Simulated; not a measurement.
# F2K6, revPBE: a self-consistent calculation at fixed positions

Program: an electronic-structure code (development build), plane waves with its own PAW datasets. The cell is a known structure type with other elements put in, at an estimated volume. It was generated, and needn't be a real material.

## Input

Lengths are in Å, energies in eV and positions fractional. Keys for the starting density, mixing and convergence are left out.

```yaml
crystal:
  lattice:
    - [7.896319, 0.0, 0.0]
    - [-3.948159, 6.838416, 0.0]
    - [0.0, 0.0, 7.687721]
  atoms:
    - { symbol: F, position: [0.0, 0.0, 0.0] }
    - { symbol: F, position: [0.0, 0.0, 0.5] }
    - { symbol: K, position: [0.26, 0.0, 0.25] }
    - { symbol: K, position: [0.26, 0.26, 0.75] }
    - { symbol: K, position: [0.0, 0.26, 0.25] }
    - { symbol: K, position: [0.74, 0.0, 0.75] }
    - { symbol: K, position: [0.74, 0.74, 0.25] }
    - { symbol: K, position: [0.0, 0.74, 0.75] }
kpoints:
  mp_grid: { grid: [3, 3, 3], shift: [0.0, 0.0, 0.0] }
magnetization:
  spin_polarized: false
scf:
  occupations: { method: methfessel_paxton, width: 0.1321 }
  lower_state_search: "off"
hamiltonian:
  pseudopotentials: { kind: paw }
  xc: revpbe
basis:
  ecutwfc: 420
```

## Result

- Free energy: -10869.3368 eV per cell, -1358.6671 eV per atom (its zero depends on the PAW datasets)
- Energy extrapolated to zero smearing: -10869.3393 eV per cell
- Valence electrons: 68
- k-points at the start of the run: 6
- Spin: not polarised

Electrons near each atom are the smooth valence density's integral over a sphere (radii in Å: F 0.96, K 1.40). The spheres may overlap, only waves up to 11 Å⁻¹ are summed, and the values aren't ionic charges.

| Atom | Electrons |
|---|---|
| F 1 | 6.67 |
| F 2 | 6.67 |
| K 3 | 7.81 |
| K 4 | 7.81 |
| K 5 | 7.81 |
| K 6 | 7.81 |
| K 7 | 7.81 |
| K 8 | 7.81 |

Long-wave Fourier components of the smooth valence density, as its integral over the cell times exp(-iG·r), in electrons:

| h k l | d, Å | Re | Im |
|---|---|---|---|
| 0 1 0 | 6.838 | 26.9 | 0.00 |
| 1 0 0 | 6.838 | 26.9 | 0.00 |
| 1 -1 0 | 6.838 | 26.9 | 0.00 |
| 1 1 0 | 3.948 | -0.91 | 0.00 |
| 1 -2 0 | 3.948 | -0.91 | 0.00 |
| 2 -1 0 | 3.948 | -0.91 | 0.00 |
| 0 0 2 | 3.844 | -23.7 | 0.00 |
| 1 1 1 | 3.512 | -24.2 | 0.00 |
| 1 1 -1 | 3.512 | 24.2 | 0.00 |
| 1 -2 1 | 3.512 | -24.2 | 0.00 |
| 1 -2 -1 | 3.512 | 24.2 | 0.00 |
| 2 -1 1 | 3.512 | 24.2 | 0.00 |
| 2 -1 -1 | 3.512 | -24.2 | 0.00 |
| 0 2 0 | 3.419 | 0.95 | 0.00 |

This state isn't known to be the ground state.
